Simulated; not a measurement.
# B2Na2P4K4, a composed functional: a self-consistent calculation at fixed positions

Program: an electronic-structure code (development build), plane waves with its own PAW datasets. The cell is strained, with displaced atoms. It was generated, and needn't be a real material.

## Input

Lengths are in Å, energies in eV and positions fractional. Keys for the starting density, mixing and convergence are left out.

```yaml
crystal:
  lattice:
    - [0.124827, 5.071472, 0.05765]
    - [6.393411, -2.379033, 0.011577]
    - [-0.069849, 2.414638, -10.839819]
  atoms:
    - { symbol: B, position: [0.503143, 0.0018, 0.99721] }
    - { symbol: Na, position: [0.298788, 0.464526, 0.864488] }
    - { symbol: Na, position: [0.688266, 0.53165, 0.132441] }
    - { symbol: P, position: [0.471671, 0.306601, 0.372944] }
    - { symbol: P, position: [0.526261, 0.684955, 0.623868] }
    - { symbol: K, position: [0.017611, 0.851471, 0.819176] }
    - { symbol: K, position: [0.983412, 0.14349, 0.175447] }
    - { symbol: B, position: [0.500559, 0.50536, 0.49794] }
    - { symbol: P, position: [0.339423, 0.758667, 0.093068] }
    - { symbol: P, position: [0.658764, 0.246591, 0.913586] }
    - { symbol: K, position: [0.180935, 0.766661, 0.406509] }
    - { symbol: K, position: [0.826155, 0.236682, 0.591798] }
kpoints:
  mp_grid: { grid: [4, 3, 2], shift: [0.5, 0.0, 0.5] }
magnetization:
  spin_polarized: false
scf:
  occupations: { method: gaussian, width: 0.0679 }
  lower_state_search: "off"
hamiltonian:
  pseudopotentials: { kind: paw }
  xc:
    exchange: { pbe: { weight: 1.0, kappa: 0.857, mu: 0.1942 } }
    correlation: lyp
basis:
  ecutwfc: 420
```

## Result

- Free energy: -12426.9704 eV per cell, -1035.5809 eV per atom (its zero depends on the PAW datasets)
- Energy extrapolated to zero smearing: -12426.9704 eV per cell
- Valence electrons: 80
- k-points at the start of the run: 12
- Spin: not polarised

Electrons near each atom are the smooth valence density's integral over a sphere (radii in Å: B 1.15, Na 1.40, P 1.39, K 1.40). The spheres may overlap, only waves up to 11 Å⁻¹ are summed, and the values aren't ionic charges.

| Atom | Electrons |
|---|---|
| B 1 | 2.82 |
| Na 2 | 8.26 |
| Na 3 | 8.27 |
| P 4 | 4.57 |
| P 5 | 4.67 |
| K 6 | 7.81 |
| K 7 | 7.81 |
| B 8 | 2.97 |
| P 9 | 4.53 |
| P 10 | 4.61 |
| K 11 | 7.82 |
| K 12 | 7.81 |

Long-wave Fourier components of the smooth valence density, as its integral over the cell times exp(-iG·r), in electrons:

| h k l | d, Å | Re | Im |
|---|---|---|---|
| 0 0 1 | 10.866 | 6.09 | -0.09 |
| 0 1 0 | 6.449 | -8.20 | -0.10 |
| 0 1 -1 | 5.589 | 0.45 | 0.04 |
| 0 1 1 | 5.503 | -1.52 | -0.71 |
| 0 0 2 | 5.433 | 3.09 | -0.28 |
| 1 0 0 | 4.710 | -0.91 | -0.40 |
| 1 0 1 | 4.656 | 0.45 | 0.83 |
| 1 -1 0 | 4.550 | 1.27 | 0.12 |
| 1 -1 1 | 4.524 | 0.66 | -0.28 |
| 0 1 -2 | 4.191 | 2.30 | -0.45 |
| 0 1 2 | 4.119 | -7.47 | -0.46 |
| 1 0 -1 | 4.050 | -2.95 | -0.51 |
| 1 0 2 | 3.949 | 11.6 | 0.67 |
| 1 -1 -1 | 3.931 | 12.0 | 0.05 |

This state isn't known to be the ground state.
